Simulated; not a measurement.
# TiI, B3LYP: a self-consistent calculation at fixed positions

Program: an electronic-structure code (development build), plane waves with its own PAW datasets. The cell is a known structure type with other elements put in, at an estimated volume. It was generated, and needn't be a real material.

## Input

Lengths are in Å, energies in eV and positions fractional. Keys for the starting density, mixing and convergence are left out.

```yaml
crystal:
  lattice:
    - [0.0, 3.050516, 3.050516]
    - [3.050516, 0.0, 3.050516]
    - [3.050516, 3.050516, 0.0]
  atoms:
    - { symbol: Ti, position: [0.0, 0.0, 0.0] }
    - { symbol: I, position: [0.5, 0.5, 0.5] }
kpoints:
  mp_grid: { grid: [3, 3, 3], shift: [0, 0, 0] }
magnetization:
  spin_polarized: false
scf:
  occupations: { method: fermi_dirac, width: 0.0462 }
hamiltonian:
  pseudopotentials: { kind: paw }
  xc: b3lyp
basis:
  ecutwfc: 420
```

## Result

The hybrid ran on the mesh above. Its free energy and density were then corrected to a 5×5×5 mesh, by adding the change that a BLYP run showed between the two meshes.

- Free energy: -10031.4209 eV per cell, -5015.7105 eV per atom (its zero depends on the PAW datasets)
- Valence electrons: 29
- k-points at the start of the run: 4
- Spin: not polarised

Electrons near each atom are the smooth valence density's integral over a sphere (radii in Å: Ti 1.40, I 1.40). The spheres may overlap, only waves up to 11 Å⁻¹ are summed, and the values aren't ionic charges.

| Atom | Electrons |
|---|---|
| Ti 1 | 10.58 |
| I 2 | 15.17 |

Long-wave Fourier components of the smooth valence density, as its integral over the cell times exp(-iG·r), in electrons:

| h k l | d, Å | Re | Im |
|---|---|---|---|
| 1 1 1 | 3.522 | -3.29 | 0.00 |
| 0 0 1 | 3.522 | -3.29 | 0.00 |
| 0 1 0 | 3.522 | -3.29 | 0.00 |
| 1 0 0 | 3.522 | -3.29 | 0.00 |
| 0 1 1 | 3.050 | 17.6 | 0.00 |
| 1 0 1 | 3.050 | 17.6 | 0.00 |
| 1 1 0 | 3.050 | 17.6 | 0.00 |
| 0 1 -1 | 2.157 | 12.5 | 0.00 |
| 1 0 -1 | 2.157 | 12.5 | 0.00 |
| 1 1 2 | 2.157 | 12.5 | 0.00 |
| 1 2 1 | 2.157 | 12.5 | 0.00 |
| 1 -1 0 | 2.157 | 12.5 | 0.00 |
| 2 1 1 | 2.157 | 12.5 | 0.00 |
| 1 2 2 | 1.839 | -1.35 | 0.00 |

A later search on this cell and these settings reached a state 238 meV per atom lower, so the state above isn't the ground state.
